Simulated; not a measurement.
# Fe2B2, PBE +U with spin-orbit coupling: a self-consistent calculation at fixed positions

Program: an electronic-structure code (development build), plane waves with its own PAW datasets. The cell is a known structure type with other elements put in, at an estimated volume. It was generated, and needn't be a real material.

## Input

Lengths are in Å, energies in eV and positions fractional. Keys for the starting density, mixing and convergence are left out.

```yaml
crystal:
  lattice:
    - [2.972171, 0.0, 0.0]
    - [1.486085, -3.757637, 0.0]
    - [0.0, 0.0, -3.013832]
  atoms:
    - { symbol: Fe, position: [0.146, 0.708, 0.75], spin: 4, spin_axis: [1.0, 0.0, 0.0] }
    - { symbol: Fe, position: [0.854, 0.292, 0.25], spin: 4, spin_axis: [1.0, 0.0, 0.0] }
    - { symbol: B, position: [0.44, 0.12, 0.75] }
    - { symbol: B, position: [0.56, 0.88, 0.25] }
kpoints:
  mp_grid: { grid: [6, 5, 6], shift: [0.0, 0.0, 0.5] }
magnetization:
  noncollinear: true
  spin_orbit: true
scf:
  occupations: { method: fermi_dirac, width: 0.0819 }
hamiltonian:
  pseudopotentials: { kind: paw_fr }
  xc: pbe
  hubbard:
    sites: [{ species: Fe, l: d, u_eff: 3.26 }]
    projectors: all-electron-ortho-atomic
basis:
  ecutwfc: 420
```

## Result

- Free energy: -9269.2496 eV per cell, -2317.3124 eV per atom (its zero depends on the PAW datasets)
- Energy extrapolated to zero smearing: -9269.2310 eV per cell
- Valence electrons: 38
- k-points at the start of the run: 48
- Spin: spinor wavefunctions
- Total spin moment of the cell: about (4.5, -0.1, 0.0) μB

Electrons near each atom are the smooth valence density's integral over a sphere (radii in Å: Fe 1.40, B 1.15). The spheres may overlap, only waves up to 11 Å⁻¹ are summed, and the values aren't ionic charges. The spin moments are the program's own, under a smooth weight round each atom that overlaps its neighbours', so an atom can show some of a neighbour's spin and they needn't add up to the total.

| Atom | Electrons | Spin moment (x, y, z), μB |
|---|---|---|
| Fe 1 | 16.32 | 2.25, -0.06, 0.00 |
| Fe 2 | 16.32 | 2.25, -0.06, 0.00 |
| B 3 | 3.39 | 0.11, 0.00, 0.00 |
| B 4 | 3.39 | 0.11, 0.00, 0.00 |

Eigenvalues of the Hubbard occupation matrices (spin and orbital together):

- Fe 1 3d: 0.22 0.27 0.51 0.56 0.60 0.84 0.88 0.91 0.97 0.98
- Fe 2 3d: 0.22 0.27 0.51 0.56 0.60 0.84 0.88 0.91 0.97 0.98

Long-wave Fourier components of the smooth valence density, as its integral over the cell times exp(-iG·r), in electrons:

| h k l | d, Å | Re | Im |
|---|---|---|---|
| 0 1 0 | 3.758 | -3.98 | 0.00 |
| 1 0 0 | 2.764 | 10.9 | 0.00 |
| 1 1 0 | 2.764 | 10.9 | 0.00 |
| 0 1 1 | 2.351 | -17.5 | 0.00 |
| 0 1 -1 | 2.351 | 17.5 | 0.00 |
| 1 0 1 | 2.037 | 13.9 | 0.00 |
| 1 0 -1 | 2.037 | -13.9 | 0.00 |
| 1 1 1 | 2.037 | -13.9 | 0.00 |
| 1 1 -1 | 2.037 | 13.9 | 0.00 |
| 1 2 0 | 1.915 | -15.2 | 0.00 |
| 1 -1 0 | 1.915 | -15.2 | 0.00 |
| 0 2 0 | 1.879 | -13.4 | 0.00 |
| 1 2 1 | 1.617 | -5.26 | 0.00 |
| 1 2 -1 | 1.617 | 5.26 | 0.00 |

This state isn't known to be the ground state.
